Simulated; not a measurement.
# Na2S, a composed functional: a self-consistent calculation at fixed positions

Program: an electronic-structure code (development build), plane waves with its own PAW datasets. The cell is disordered. It was generated, and needn't be a real material.

## Input

Lengths are in Å, energies in eV and positions fractional. Keys for the starting density, mixing and convergence are left out.

```yaml
crystal:
  lattice:
    - [4.126786, -0.364371, 0.869101]
    - [-0.83693, 4.010049, -0.352504]
    - [-0.458303, -0.093163, 4.801948]
  atoms:
    - { symbol: Na, position: [0.403904, 0.587693, 0.055436] }
    - { symbol: Na, position: [0.901797, 0.46642, 0.591614] }
    - { symbol: S, position: [0.993893, 0.972621, 0.211334] }
kpoints:
  mp_grid: { grid: [5, 5, 4], shift: [0.5, 0.0, 0.5] }
magnetization:
  spin_polarized: false
scf:
  occupations: { method: fermi_dirac, width: 0.0235 }
  lower_state_search: "off"
hamiltonian:
  pseudopotentials: { kind: paw }
  xc: { exchange: rpbe, correlation: none }
basis:
  ecutwfc: 420
```

## Result

- Free energy: -3847.7217 eV per cell, -1282.5739 eV per atom (its zero depends on the PAW datasets)
- Energy extrapolated to zero smearing: -3847.7217 eV per cell
- Valence electrons: 24
- k-points at the start of the run: 50
- Spin: not polarised

Electrons near each atom are the smooth valence density's integral over a sphere (radii in Å: Na 1.40, S 1.32). The spheres may overlap, only waves up to 11 Å⁻¹ are summed, and the values aren't ionic charges.

| Atom | Electrons |
|---|---|
| Na 1 | 8.34 |
| Na 2 | 8.23 |
| S 3 | 5.29 |

Long-wave Fourier components of the smooth valence density, as its integral over the cell times exp(-iG·r), in electrons:

| h k l | d, Å | Re | Im |
|---|---|---|---|
| 0 0 1 | 4.787 | 1.93 | -3.11 |
| 1 0 0 | 4.021 | 4.05 | 0.24 |
| 0 1 0 | 3.917 | -9.33 | 2.98 |
| 1 -1 0 | 3.337 | -0.40 | 3.15 |
| 1 0 1 | 3.229 | -12.6 | -4.89 |
| 0 1 -1 | 3.114 | -1.67 | 8.92 |
| 0 1 1 | 2.955 | 3.06 | 0.53 |
| 1 0 -1 | 2.947 | -5.76 | -9.08 |
| 1 -1 1 | 2.910 | 11.3 | 1.18 |
| 1 -1 -1 | 2.593 | 4.58 | 13.2 |
| 1 1 0 | 2.467 | 3.50 | -3.84 |
| 0 0 2 | 2.393 | 5.76 | -10.0 |
| 1 1 1 | 2.214 | 11.5 | -1.24 |
| 1 1 -1 | 2.173 | 6.17 | 8.84 |

This state isn't known to be the ground state.
